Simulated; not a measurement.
# Sb2Au2Lu2, PBE0: a self-consistent calculation at fixed positions

Program: an electronic-structure code (development build), plane waves with its own PAW datasets. The cell is a known structure type with other elements put in, at an estimated volume. It was generated, and needn't be a real material.

## Input

Lengths are in Å, energies in eV and positions fractional. Keys for the starting density, mixing and convergence are left out.

```yaml
crystal:
  lattice:
    - [2.218005, 3.841694, 0.0]
    - [-2.218005, 3.841694, 0.0]
    - [0.0, 0.0, 8.062535]
  atoms:
    - { symbol: Sb, position: [0.3333, 0.3334, 0.25] }
    - { symbol: Sb, position: [0.6666, 0.6667, 0.75] }
    - { symbol: Au, position: [0.3333, 0.3334, 0.75] }
    - { symbol: Au, position: [0.6666, 0.6667, 0.25] }
    - { symbol: Lu, position: [0.0, 0.0, 0.0] }
    - { symbol: Lu, position: [0.0, 0.0, 0.5] }
kpoints:
  mp_grid: { grid: [3, 3, 1], shift: [0, 0, 0] }
magnetization:
  spin_polarized: false
scf:
  occupations: { method: fermi_dirac }
hamiltonian:
  pseudopotentials: { kind: paw }
  xc: pbe0
basis:
  ecutwfc: 420
```

## Result

The hybrid ran on the mesh above. Its free energy and density were then corrected to a 5×5×3 mesh, by adding the change that a PBE run showed between the two meshes.

- Free energy: -68738.1605 eV per cell, -11456.3601 eV per atom (its zero depends on the PAW datasets)
- Valence electrons: 118
- k-points at the start of the run: 4
- Spin: not polarised

Electrons near each atom are the smooth valence density's integral over a sphere (radii in Å: Sb 1.40, Au 1.40, Lu 1.40). The spheres may overlap, only waves up to 11 Å⁻¹ are summed, and the values aren't ionic charges.

| Atom | Electrons |
|---|---|
| Sb 1 | 13.41 |
| Sb 2 | 13.41 |
| Au 3 | 18.16 |
| Au 4 | 18.16 |
| Lu 5 | 22.73 |
| Lu 6 | 22.73 |

Long-wave Fourier components of the smooth valence density, as its integral over the cell times exp(-iG·r), in electrons:

| h k l | d, Å | Re | Im |
|---|---|---|---|
| 0 0 2 | 4.031 | -10.9 | 0.00 |
| 0 1 0 | 3.842 | 14.0 | 0.01 |
| 1 0 0 | 3.842 | 14.0 | -0.01 |
| 1 1 0 | 3.842 | 14.0 | 0.00 |
| 0 1 1 | 3.468 | 5.59 | 0.00 |
| 0 1 -1 | 3.468 | -5.59 | 0.00 |
| 1 0 1 | 3.468 | 5.59 | 0.00 |
| 1 0 -1 | 3.468 | -5.59 | 0.00 |
| 1 1 1 | 3.468 | -5.58 | 0.00 |
| 1 1 -1 | 3.468 | 5.58 | 0.00 |
| 0 1 2 | 2.781 | 51.8 | -0.01 |
| 0 1 -2 | 2.781 | 51.8 | -0.01 |
| 1 0 2 | 2.781 | 51.8 | 0.01 |
| 1 0 -2 | 2.781 | 51.8 | 0.01 |

This state isn't known to be the ground state.
